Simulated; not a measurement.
# Li3LaBi2, a composed functional: a self-consistent calculation at fixed positions

Program: an electronic-structure code (development build), plane waves with its own PAW datasets. The cell is strained, with displaced atoms. It was generated, and needn't be a real material.

## Input

Lengths are in Å, energies in eV and positions fractional. Keys for the starting density, mixing and convergence are left out.

```yaml
crystal:
  lattice:
    - [4.662249, -0.111063, 0.025447]
    - [-2.427308, 4.05235, 0.015407]
    - [0.040832, 0.052119, 7.707909]
  atoms:
    - { symbol: Li, position: [0.272196, 0.596299, 0.645751] }
    - { symbol: Li, position: [0.582181, 0.265174, 0.348373] }
    - { symbol: Li, position: [0.979175, 0.935767, 0.456617] }
    - { symbol: La, position: [0.075408, 0.05807, 0.962658] }
    - { symbol: Bi, position: [0.374986, 0.684449, 0.235195] }
    - { symbol: Bi, position: [0.639698, 0.325439, 0.739487] }
kpoints:
  mp_grid: { grid: [3, 3, 1], shift: [0, 0, 0] }
magnetization:
  spin_polarized: false
scf:
  occupations: { method: fermi_dirac, width: 0.1048 }
hamiltonian:
  pseudopotentials: { kind: paw }
  xc: { exchange: pbe, correlation: pbe, exx: { coeff: 0.441 } }
basis:
  ecutwfc: 420
```

## Result

The hybrid ran on the mesh above. Its free energy and density were then corrected to a 5×5×3 mesh, by adding the change that a PBE run showed between the two meshes.

- Free energy: -31670.8362 eV per cell, -5278.4727 eV per atom (its zero depends on the PAW datasets)
- Valence electrons: 50
- k-points at the start of the run: 5
- Spin: not polarised

Electrons near each atom are the smooth valence density's integral over a sphere (radii in Å: Li 1.40, La 1.40, Bi 1.40). The spheres may overlap, only waves up to 11 Å⁻¹ are summed, and the values aren't ionic charges.

| Atom | Electrons |
|---|---|
| Li 1 | 2.78 |
| Li 2 | 2.79 |
| Li 3 | 2.50 |
| La 4 | 8.14 |
| Bi 5 | 13.05 |
| Bi 6 | 13.17 |

Long-wave Fourier components of the smooth valence density, as its integral over the cell times exp(-iG·r), in electrons:

| h k l | d, Å | Re | Im |
|---|---|---|---|
| 0 0 1 | 7.707 | 3.46 | 1.31 |
| 1 -1 0 | 4.110 | -1.84 | -1.14 |
| 0 1 0 | 3.993 | -3.46 | -1.89 |
| 1 0 0 | 3.942 | -8.73 | -2.79 |
| 0 0 2 | 3.853 | -14.4 | 0.39 |
| 1 -1 1 | 3.631 | 18.9 | 1.69 |
| 1 -1 -1 | 3.623 | -10.5 | 0.98 |
| 0 1 1 | 3.566 | 19.0 | -1.84 |
| 1 0 1 | 3.533 | -7.35 | -0.63 |
| 0 1 -1 | 3.525 | -11.1 | 0.40 |
| 1 0 -1 | 3.486 | 13.8 | -5.14 |
| 1 -1 2 | 2.815 | 14.4 | 2.86 |
| 1 -1 -2 | 2.808 | 6.49 | -4.02 |
| 0 1 2 | 2.793 | 14.1 | 4.35 |

This state isn't known to be the ground state.
